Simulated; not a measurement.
# ScAs, r2SCAN with spin-orbit coupling: a self-consistent calculation at fixed positions

Program: an electronic-structure code (development build), plane waves with its own PAW datasets. The cell matches entry 9008711 of the Crystallography Open Database, at 0.987 times its volume per atom.

## Input

Lengths are in Å, energies in eV and positions fractional. Keys for the starting density, mixing and convergence are left out.

```yaml
crystal:
  lattice:
    - [0.0, 2.73195, 2.73195]
    - [2.73195, 0.0, 2.73195]
    - [2.73195, 2.73195, 0.0]
  atoms:
    - { symbol: Sc, position: [0.0, 0.0, 0.0] }
    - { symbol: As, position: [0.5, 0.5, 0.5] }
kpoints:
  mp_grid: { grid: [6, 6, 6], shift: [0.0, 0.0, 0.0] }
magnetization:
  noncollinear: true
  spin_orbit: true
scf:
  occupations: { method: fermi_dirac, width: 0.0146 }
hamiltonian:
  pseudopotentials: { kind: paw_fr }
  xc: r2scan
basis:
  ecutwfc: 500
```

## Result

- Free energy: -7004.7004 eV per cell, -3502.3502 eV per atom (its zero depends on the PAW datasets)
- Energy extrapolated to zero smearing: -7004.7004 eV per cell
- Valence electrons: 26
- k-points at the start of the run: 16
- Spin: spinor wavefunctions, with every site's spin moment under 0.01 μB

Electrons near each atom are the smooth valence density's integral over a sphere (radii in Å: Sc 1.40, As 1.40). The spheres may overlap, only waves up to 11 Å⁻¹ are summed, and the values aren't ionic charges.

| Atom | Electrons |
|---|---|
| Sc 1 | 9.50 |
| As 2 | 14.38 |

Long-wave Fourier components of the smooth valence density, as its integral over the cell times exp(-iG·r), in electrons:

| h k l | d, Å | Re | Im |
|---|---|---|---|
| 0 1 0 | 3.155 | -3.96 | 0.00 |
| 1 0 0 | 3.155 | -3.96 | 0.00 |
| 1 1 1 | 3.155 | -3.96 | 0.00 |
| 0 0 1 | 3.155 | -3.96 | 0.00 |
| 0 1 1 | 2.732 | 15.2 | 0.00 |
| 1 0 1 | 2.732 | 15.2 | 0.00 |
| 1 1 0 | 2.732 | 15.2 | 0.00 |
| 1 1 2 | 1.932 | 10.7 | 0.00 |
| 1 2 1 | 1.932 | 10.7 | 0.00 |
| 1 -1 0 | 1.932 | 10.7 | 0.00 |
| 2 1 1 | 1.932 | 10.7 | 0.00 |
| 0 1 -1 | 1.932 | 10.7 | 0.00 |
| 1 0 -1 | 1.932 | 10.7 | 0.00 |
| 0 1 2 | 1.647 | -2.70 | 0.00 |

This state isn't known to be the ground state.
